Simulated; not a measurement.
# VZn3, a composed functional: a self-consistent calculation at fixed positions

Program: an electronic-structure code (development build), plane waves with its own PAW datasets. The cell matches entry 1527225 of the Crystallography Open Database, at 0.998 times its volume per atom.

## Input

Lengths are in Å, energies in eV and positions fractional. Keys for the starting density, mixing and convergence are left out.

```yaml
crystal:
  lattice:
    - [3.845103, 0.0, 0.0]
    - [0.0, 3.845103, 0.0]
    - [0.0, 0.0, 3.845103]
  atoms:
    - { symbol: V, position: [0.0, 0.0, 0.0], spin: 2.0 }
    - { symbol: Zn, position: [0.0, 0.5, 0.5] }
    - { symbol: Zn, position: [0.5, 0.0, 0.5] }
    - { symbol: Zn, position: [0.5, 0.5, 0.0] }
kpoints:
  mp_grid: { grid: [3, 3, 3], shift: [0, 0, 0] }
magnetization:
  spin_polarized: true
scf:
  occupations: { method: gaussian, width: 0.0452 }
hamiltonian:
  pseudopotentials: { kind: paw }
  xc: { preset: r2scan0, exx: 0.138 }
basis:
  ecutwfc: 500
```

## Result

The hybrid ran on the mesh above. Its free energy and density were then corrected to a 5×5×5 mesh, by adding the change that an r2SCAN run showed between the two meshes.

- Free energy: -12890.8620 eV per cell, -3222.7155 eV per atom (its zero depends on the PAW datasets)
- Valence electrons: 49
- Spin: collinear
- Total spin moment of the cell: about 1.7 μB

Electrons near each atom are the smooth valence density's integral over a sphere (radii in Å: V 1.40, Zn 1.40). The spheres may overlap, only waves up to 11 Å⁻¹ are summed, and the values aren't ionic charges. The spin moments are the program's own, from other spheres that don't overlap.

| Atom | Electrons | Spin moment, μB |
|---|---|---|
| V 1 | 12.07 | 1.73 |
| Zn 2 | 11.54 | -0.01 |
| Zn 3 | 11.54 | -0.01 |
| Zn 4 | 11.56 | -0.03 |

Long-wave Fourier components of the smooth valence density, as its integral over the cell times exp(-iG·r), in electrons:

| h k l | d, Å | Re | Im |
|---|---|---|---|
| 0 0 1 | 3.845 | 0.21 | 0.00 |
| 0 1 0 | 3.845 | 0.18 | 0.00 |
| 1 0 0 | 3.845 | 0.18 | 0.00 |
| 0 1 1 | 2.719 | -0.33 | 0.00 |
| 0 1 -1 | 2.719 | -0.33 | 0.00 |
| 1 0 1 | 2.719 | -0.33 | 0.00 |
| 1 0 -1 | 2.719 | -0.33 | 0.00 |
| 1 1 0 | 2.719 | -0.33 | 0.00 |
| 1 -1 0 | 2.719 | -0.33 | 0.00 |
| 1 1 1 | 2.220 | 27.1 | 0.00 |
| 1 1 -1 | 2.220 | 27.1 | 0.00 |
| 1 -1 1 | 2.220 | 27.1 | 0.00 |
| 1 -1 -1 | 2.220 | 27.1 | 0.00 |
| 0 0 2 | 1.923 | 24.0 | 0.00 |

This state isn't known to be the ground state.
